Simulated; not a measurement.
# CrP, r2SCAN: a self-consistent calculation at fixed positions

Program: an electronic-structure code (development build), plane waves with its own PAW datasets. The cell is a known structure type with other elements put in, at an estimated volume. It was generated, and needn't be a real material.

## Input

Lengths are in Å, energies in eV and positions fractional. Keys for the starting density, mixing and convergence are left out.

```yaml
crystal:
  lattice:
    - [0.0, 2.75302824, 2.75302824]
    - [2.75302824, 0.0, 2.75302824]
    - [2.75302824, 2.75302824, 0.0]
  atoms:
    - { symbol: Cr, position: [0.0, 0.0, 0.0], spin: 3.0 }
    - { symbol: P, position: [0.25, 0.25, 0.25] }
kpoints:
  mp_grid: { grid: [6, 6, 6], shift: [0.0, 0.0, 0.0] }
magnetization:
  spin_polarized: true
scf:
  occupations: { method: fermi_dirac }
hamiltonian:
  pseudopotentials: { kind: paw }
  xc: r2scan
basis:
  ecutwfc: 500
```

## Result

- Free energy: -4142.1483 eV per cell, -2071.0741 eV per atom (its zero depends on the PAW datasets)
- Energy extrapolated to zero smearing: -4142.1345 eV per cell
- Valence electrons: 19
- k-points at the start of the run: 16
- Spin: collinear
- Total spin moment of the cell: about 3.0 μB

Electrons near each atom are the smooth valence density's integral over a sphere (radii in Å: Cr 1.40, P 1.39). The spheres may overlap, only waves up to 11 Å⁻¹ are summed, and the values aren't ionic charges. The spin moments are the program's own, from other spheres that don't overlap.

| Atom | Electrons | Spin moment, μB |
|---|---|---|
| Cr 1 | 13.26 | 2.97 |
| P 2 | 4.70 | -0.30 |

Long-wave Fourier components of the smooth valence density, as the integral over the cell of the density times exp(-iG·r), in electrons:

| h k l | d, Å | Re | Im |
|---|---|---|---|
| 0 1 0 | 3.179 | 9.66 | -2.06 |
| 1 0 0 | 3.179 | 9.66 | -2.06 |
| 1 1 1 | 3.179 | 9.66 | 2.06 |
| 0 0 1 | 3.179 | 9.66 | -2.06 |
| 0 1 1 | 2.753 | 7.38 | 0.00 |
| 1 0 1 | 2.753 | 7.38 | 0.00 |
| 1 1 0 | 2.753 | 7.38 | 0.00 |
| 0 1 -1 | 1.947 | 6.70 | 0.00 |
| 1 0 -1 | 1.947 | 6.70 | 0.00 |
| 1 1 2 | 1.947 | 6.70 | 0.00 |
| 1 2 1 | 1.947 | 6.70 | 0.00 |
| 1 -1 0 | 1.947 | 6.70 | 0.00 |
| 2 1 1 | 1.947 | 6.70 | 0.00 |
| 0 1 2 | 1.660 | 5.26 | -0.15 |

This state isn't known to be the ground state.
